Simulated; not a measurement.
# NaF11Zr2Pd, PBE: a self-consistent calculation at fixed positions

Program: an electronic-structure code (development build), plane waves with its own PAW datasets. The cell is a slab in vacuum. It was generated, and needn't be a real material.

## Input

Lengths are in Å, energies in eV and positions fractional. Keys for the starting density, mixing and convergence are left out.

```yaml
crystal:
  lattice:
    - [5.902443, 0.0, 0.0]
    - [-2.654571, -7.399239, 0.0]
    - [0.0, 0.0, 17.167795]
  atoms:
    - { symbol: Na, position: [0.882409, 0.125762, 0.169009] }
    - { symbol: F, position: [0.582252, 0.527846, 0.24859] }
    - { symbol: F, position: [0.192272, 0.720108, 0.101479] }
    - { symbol: F, position: [0.484118, 0.510889, 0.015994] }
    - { symbol: F, position: [0.047743, 0.879189, 0.249122] }
    - { symbol: F, position: [0.709007, 0.373444, 0.102638] }
    - { symbol: Zr, position: [0.457675, 0.239992, 0.027712] }
    - { symbol: Zr, position: [0.521317, 0.835381, 0.011664] }
    - { symbol: Pd, position: [0.909886, 0.638234, 0.181605] }
    - { symbol: F, position: [0.135473, 0.213047, 0.278041] }
    - { symbol: F, position: [0.612024, 0.033077, 0.074282] }
    - { symbol: F, position: [0.076074, 0.470469, 0.23637] }
    - { symbol: F, position: [0.663912, 0.782604, 0.116449] }
    - { symbol: F, position: [0.170882, 0.181295, 0.083746] }
    - { symbol: F, position: [0.555416, 0.057756, 0.248816] }
kpoints:
  mp_grid: { grid: [3, 3, 1], shift: [0.5, 0.0, 0.0] }
magnetization:
  spin_polarized: false
scf:
  occupations: { method: fermi_dirac }
  lower_state_search: "off"
hamiltonian:
  pseudopotentials: { kind: paw }
  xc: pbe
basis:
  ecutwfc: 420
```

## Result

- Free energy: -25711.9908 eV per cell, -1714.1327 eV per atom (its zero depends on the PAW datasets)
- Energy extrapolated to zero smearing: -25711.7453 eV per cell
- Valence electrons: 128
- k-points at the start of the run: 5
- Spin: not polarised

Electrons near each atom are the smooth valence density's integral over a sphere (radii in Å: Na 1.40, F 0.96, Zr 1.40, Pd 1.40). The spheres may overlap, only waves up to 11 Å⁻¹ are summed, and the values aren't ionic charges.

| Atom | Electrons |
|---|---|
| Na 1 | 8.35 |
| F 2 | 6.47 |
| F 3 | 6.63 |
| F 4 | 6.69 |
| F 5 | 6.48 |
| F 6 | 6.69 |
| Zr 7 | 10.30 |
| Zr 8 | 10.18 |
| Pd 9 | 16.81 |
| F 10 | 6.39 |
| F 11 | 6.82 |
| F 12 | 6.48 |
| F 13 | 6.66 |
| F 14 | 6.74 |
| F 15 | 6.45 |

Long-wave Fourier components of the smooth valence density, as its integral over the cell times exp(-iG·r), in electrons:

| h k l | d, Å | Re | Im |
|---|---|---|---|
| 0 0 1 | 17.168 | 69.1 | -82.1 |
| 0 0 2 | 8.584 | -10.3 | -56.7 |
| 0 1 0 | 7.399 | -1.19 | 2.17 |
| 0 1 1 | 6.795 | 3.89 | 6.02 |
| 0 1 -1 | 6.795 | -1.35 | -1.02 |
| 0 0 3 | 5.723 | -5.50 | -2.94 |
| 0 1 2 | 5.604 | 12.8 | -1.82 |
| 0 1 -2 | 5.604 | 0.26 | -5.45 |
| 1 0 0 | 5.556 | -5.80 | 11.6 |
| 1 -1 0 | 5.405 | 2.03 | -6.50 |
| 1 0 1 | 5.286 | -9.45 | -7.72 |
| 1 0 -1 | 5.286 | -29.8 | 23.4 |
| 1 -1 1 | 5.155 | -9.16 | -1.67 |
| 1 -1 -1 | 5.155 | 6.55 | -0.55 |

This state isn't known to be the ground state.
